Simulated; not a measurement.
# Fe2Se2, PBE with spin-orbit coupling: a self-consistent calculation at fixed positions

Program: an electronic-structure code (development build), plane waves with its own PAW datasets. The cell is a known structure type with other elements put in, at an estimated volume, with no exact symmetry. It was generated, and needn't be a real material.

## Input

Lengths are in Å, energies in eV and positions fractional. Keys for the starting density, mixing and convergence are left out.

```yaml
crystal:
  lattice:
    - [3.329295, 0.016364, -0.010733]
    - [0.016364, 3.30716, 0.00165]
    - [-0.021466, 0.0033, 6.704106]
  atoms:
    - { symbol: Fe, position: [0.026098, 0.98908, 0.4928175], spin: 3.02, spin_axis: [-0.88511, 0.41639, -0.20787] }
    - { symbol: Se, position: [0.496938, 0.502767, 0.25106] }
    - { symbol: Fe, position: [0.026098, 0.98908, 0.9928175], spin: 3.02, spin_axis: [-0.38579, -0.07817, -0.91927] }
    - { symbol: Se, position: [0.496938, 0.502767, 0.75106] }
kpoints:
  mp_grid: { grid: [5, 5, 3], shift: [0.5, 0.0, 0.0] }
magnetization:
  noncollinear: true
  spin_orbit: true
scf:
  occupations: { method: fermi_dirac, width: 0.0758 }
hamiltonian:
  pseudopotentials: { kind: paw_fr }
  xc: pbe
basis:
  ecutwfc: 420
```

## Result

The moments were held by a constraint that the input above leaves out: spin_locking {"lock_directions": true}.

- Free energy: -19898.3668 eV per cell, -4974.5917 eV per atom (its zero depends on the PAW datasets)
- Energy extrapolated to zero smearing: -19898.3235 eV per cell
- Valence electrons: 64
- k-points at the start of the run: 75
- Spin: spinor wavefunctions
- Total spin moment of the cell: about (-4.0, 1.1, -3.6) μB

Electrons near each atom are the smooth valence density's integral over a sphere (radii in Å: Fe 1.40, Se 1.40). The spheres may overlap, only waves up to 11 Å⁻¹ are summed, and the values aren't ionic charges. The spin moments are the program's own, under a smooth weight round each atom that overlaps its neighbours', so an atom can show some of a neighbour's spin and they needn't add up to the total.

| Atom | Electrons | Spin moment (x, y, z), μB |
|---|---|---|
| Fe 1 | 14.95 | -2.60, 1.22, -0.61 |
| Se 2 | 14.91 | -0.03, 0.01, -0.03 |
| Fe 3 | 14.95 | -1.13, -0.23, -2.69 |
| Se 4 | 14.91 | -0.03, 0.01, -0.03 |

Long-wave Fourier components of the smooth valence density, as the integral over the cell of the density times exp(-iG·r), in electrons:

| h k l | d, Å | Re | Im |
|---|---|---|---|
| 0 0 2 | 3.352 | 0.70 | 2.50 |
| 1 0 0 | 3.329 | 0.49 | -4.39 |
| 0 1 0 | 3.307 | 0.75 | 2.06 |
| 1 0 -2 | 2.370 | 37.0 | -4.33 |
| 1 1 0 | 2.358 | 37.4 | -1.82 |
| 0 1 2 | 2.355 | 37.2 | 2.53 |
| 1 0 2 | 2.354 | 37.3 | -1.33 |
| 0 1 -2 | 2.353 | 37.4 | -0.49 |
| 1 -1 0 | 2.335 | 36.6 | -3.80 |
| 1 1 -2 | 1.932 | 1.05 | -3.23 |
| 1 1 2 | 1.925 | 1.33 | 0.09 |
| 1 -1 -2 | 1.921 | 0.50 | -5.87 |
| 1 -1 2 | 1.911 | 1.16 | -2.63 |
| 0 0 4 | 1.676 | 26.7 | 2.19 |
